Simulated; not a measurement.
# NiTe2, a composed functional: a self-consistent calculation at fixed positions

Program: an electronic-structure code (development build), plane waves with its own PAW datasets. The cell is a known structure type with other elements put in, then strained and with its atoms displaced. It was generated, and needn't be a real material.

## Input

Lengths are in Å, energies in eV and positions fractional. Keys for the starting density, mixing and convergence are left out.

```yaml
crystal:
  lattice:
    - [3.443098, 2.201364, 0.084239]
    - [3.462653, -2.233233, 0.063427]
    - [-0.100839, -0.023918, -4.928072]
  atoms:
    - { symbol: Ni, position: [0.033576, 0.995721, 0.974348] }
    - { symbol: Te, position: [0.70612, 0.682376, 0.728675] }
    - { symbol: Te, position: [0.318953, 0.323478, 0.263747] }
kpoints:
  mp_grid: { grid: [3, 3, 3], shift: [0, 0, 0] }
magnetization:
  spin_polarized: false
scf:
  occupations: { method: fermi_dirac }
hamiltonian:
  pseudopotentials: { kind: paw }
  xc: { exchange: pbesol, correlation: pbesol, exx: { coeff: 0.051 } }
basis:
  ecutwfc: 420
```

## Result

The hybrid ran on the mesh above. Its free energy and density were then corrected to a 5×5×4 mesh, by adding the change that a PBEsol run showed between the two meshes.

- Free energy: -19620.0668 eV per cell, -6540.0223 eV per atom (its zero depends on the PAW datasets)
- Valence electrons: 50
- k-points at the start of the run: 14
- Spin: not polarised

Electrons near each atom are the smooth valence density's integral over a sphere (radii in Å: Ni 1.38, Te 1.40). The spheres may overlap, only waves up to 11 Å⁻¹ are summed, and the values aren't ionic charges.

| Atom | Electrons |
|---|---|
| Ni 1 | 17.54 |
| Te 2 | 13.99 |
| Te 3 | 13.98 |

Long-wave Fourier components of the smooth valence density, as its integral over the cell times exp(-iG·r), in electrons:

| h k l | d, Å | Re | Im |
|---|---|---|---|
| 0 0 1 | 4.925 | 13.0 | 2.50 |
| 0 1 0 | 3.747 | 5.45 | 0.57 |
| 1 0 0 | 3.715 | 6.95 | -2.52 |
| 1 1 0 | 3.450 | -0.24 | -1.23 |
| 1 0 -1 | 3.011 | 30.8 | -6.83 |
| 0 1 -1 | 3.003 | 31.1 | -2.57 |
| 0 1 1 | 2.961 | -2.43 | 2.45 |
| 1 0 1 | 2.923 | -2.89 | 0.22 |
| 1 1 -1 | 2.883 | 1.21 | -3.14 |
| 1 1 1 | 2.772 | 26.6 | -1.30 |
| 0 0 2 | 2.462 | -3.49 | 3.16 |
| 1 -1 0 | 2.217 | 24.6 | -3.51 |
| 1 0 -2 | 2.082 | 11.0 | -5.75 |
| 0 1 -2 | 2.071 | 13.1 | -3.34 |

This state isn't known to be the ground state.
